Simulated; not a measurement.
# N2C8Br4Au2, r2SCAN: a self-consistent calculation at fixed positions

Program: an electronic-structure code (development build), plane waves with its own PAW datasets. The cell is a known structure type with other elements put in, at an estimated volume. It was generated, and needn't be a real material.

## Input

Lengths are in Å, energies in eV and positions fractional. Keys for the starting density, mixing and convergence are left out.

```yaml
crystal:
  lattice:
    - [0.0, 6.775431, 0.0]
    - [6.95823, -3.387715, 0.0]
    - [-2.059873, 3.387715, -8.064311]
  atoms:
    - { symbol: "N", position: [0.8752, 0.8673, 0.1169] }
    - { symbol: "N", position: [0.1248, 0.1327, 0.8831] }
    - { symbol: C, position: [0.8544, 0.0025, 0.2937] }
    - { symbol: C, position: [0.1456, 0.9975, 0.7063] }
    - { symbol: C, position: [0.7609, 0.6536, 0.1318] }
    - { symbol: C, position: [0.2391, 0.3464, 0.8682] }
    - { symbol: C, position: [0.757, 0.8991, 0.0207] }
    - { symbol: C, position: [0.8786, 0.1009, 0.9793] }
    - { symbol: C, position: [0.243, 0.1009, 0.9793] }
    - { symbol: C, position: [0.1214, 0.8991, 0.0207] }
    - { symbol: Br, position: [0.14941, 0.62488, 0.32606] }
    - { symbol: Br, position: [0.85059, 0.37512, 0.67394] }
    - { symbol: Au, position: [0.25464, 0.5, 0.5] }
    - { symbol: Au, position: [0.74536, 0.5, 0.5] }
    - { symbol: Br, position: [0.4556, 0.25361, 0.34241] }
    - { symbol: Br, position: [0.5444, 0.74639, 0.65759] }
kpoints:
  mp_grid: { grid: [3, 3, 3], shift: [0.0, 0.5, 0.0] }
magnetization:
  spin_polarized: false
scf:
  occupations: { method: fermi_dirac }
  lower_state_search: "off"
hamiltonian:
  pseudopotentials: { kind: paw }
  xc: r2scan
basis:
  ecutwfc: 500
```

## Result

- Free energy: -40243.4496 eV per cell, -2515.2156 eV per atom (its zero depends on the PAW datasets)
- Energy extrapolated to zero smearing: -40243.1798 eV per cell
- Valence electrons: 108
- k-points at the start of the run: 10
- Spin: not polarised

Electrons near each atom are the smooth valence density's integral over a sphere (radii in Å: N 1.02, C 1.06, Br 1.40, Au 1.40). The spheres may overlap, only waves up to 11 Å⁻¹ are summed, and the values aren't ionic charges.

| Atom | Electrons |
|---|---|
| N 1 | 5.47 |
| N 2 | 5.47 |
| C 3 | 3.29 |
| C 4 | 3.29 |
| C 5 | 3.29 |
| C 6 | 3.29 |
| C 7 | 3.84 |
| C 8 | 3.84 |
| C 9 | 3.84 |
| C 10 | 3.84 |
| Br 11 | 6.07 |
| Br 12 | 6.07 |
| Au 13 | 17.83 |
| Au 14 | 17.83 |
| Br 15 | 6.08 |
| Br 16 | 6.08 |

Long-wave Fourier components of the smooth valence density, as the integral over the cell of the density times exp(-iG·r), in electrons:

| h k l | d, Å | Re | Im |
|---|---|---|---|
| 0 0 1 | 8.064 | -23.3 | 0.00 |
| 0 1 0 | 6.742 | -22.3 | 0.00 |
| 0 1 -1 | 5.947 | 40.6 | 0.00 |
| 1 0 0 | 5.887 | 10.6 | 0.00 |
| 1 -1 1 | 5.887 | 10.6 | 0.00 |
| 1 0 1 | 5.471 | 16.2 | 0.00 |
| 1 -1 0 | 5.471 | 16.2 | 0.00 |
| 0 1 1 | 4.638 | 49.8 | 0.00 |
| 1 0 -1 | 4.262 | 6.75 | 0.00 |
| 1 -1 2 | 4.262 | 6.75 | 0.00 |
| 0 0 2 | 4.032 | 27.3 | 0.00 |
| 0 1 -2 | 3.913 | -33.8 | 0.00 |
| 1 1 0 | 3.826 | 0.99 | 0.00 |
| 1 -2 1 | 3.826 | 0.99 | 0.00 |

This state isn't known to be the ground state.
